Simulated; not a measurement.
# Hg3Se3, r2SCAN: a self-consistent calculation at fixed positions

Program: an electronic-structure code (development build), plane waves with its own PAW datasets. The cell is a known structure type with other elements put in, at an estimated volume. It was generated, and needn't be a real material.

## Input

Lengths are in Å, energies in eV and positions fractional. Keys for the starting density, mixing and convergence are left out.

```yaml
crystal:
  lattice:
    - [4.317493, 0.0, 0.0]
    - [-2.158747, 3.739064, 0.0]
    - [0.0, 0.0, 9.891174]
  atoms:
    - { symbol: Hg, position: [0.7198, 0.0, 0.66667] }
    - { symbol: Hg, position: [0.0, 0.7198, 0.33334] }
    - { symbol: Hg, position: [0.2802, 0.2802, 0.0] }
    - { symbol: Se, position: [0.4889, 0.0, 0.16667] }
    - { symbol: Se, position: [0.0, 0.4889, 0.83334] }
    - { symbol: Se, position: [0.5111, 0.5111, 0.5] }
kpoints:
  mp_grid: { grid: [5, 5, 2], shift: [0.0, 0.0, 0.5] }
magnetization:
  spin_polarized: false
scf:
  occupations: { method: gaussian, width: 0.0149 }
  lower_state_search: "off"
hamiltonian:
  pseudopotentials: { kind: paw }
  xc: r2scan
basis:
  ecutwfc: 500
```

## Result

- Free energy: -57919.3381 eV per cell, -9653.2230 eV per atom (its zero depends on the PAW datasets)
- Energy extrapolated to zero smearing: -57919.3381 eV per cell
- Valence electrons: 108
- k-points at the start of the run: 7
- Spin: not polarised

Electrons near each atom are the smooth valence density's integral over a sphere (radii in Å: Hg 1.40, Se 1.40). The spheres may overlap, only waves up to 11 Å⁻¹ are summed, and the values aren't ionic charges.

| Atom | Electrons |
|---|---|
| Hg 1 | 18.61 |
| Hg 2 | 18.61 |
| Hg 3 | 18.62 |
| Se 4 | 15.09 |
| Se 5 | 15.09 |
| Se 6 | 15.09 |

Long-wave Fourier components of the smooth valence density, as the integral over the cell of the density times exp(-iG·r), in electrons:

| h k l | d, Å | Re | Im |
|---|---|---|---|
| 1 0 0 | 3.739 | -3.23 | 0.00 |
| 1 -1 0 | 3.739 | -3.23 | 0.00 |
| 0 1 0 | 3.739 | -3.23 | 0.00 |
| 0 1 1 | 3.498 | 16.2 | -28.0 |
| 0 1 -1 | 3.498 | -9.00 | -15.6 |
| 1 0 1 | 3.498 | -9.00 | -15.6 |
| 1 0 -1 | 3.498 | 16.2 | -28.0 |
| 1 -1 1 | 3.498 | -32.4 | 0.00 |
| 1 -1 -1 | 3.498 | 18.0 | 0.00 |
| 0 0 3 | 3.297 | 5.57 | 0.00 |
| 0 1 2 | 2.983 | -28.1 | -48.7 |
| 0 1 -2 | 2.983 | -8.30 | 14.4 |
| 1 0 2 | 2.983 | -8.30 | 14.4 |
| 1 0 -2 | 2.983 | -28.1 | -48.7 |

This state isn't known to be the ground state.
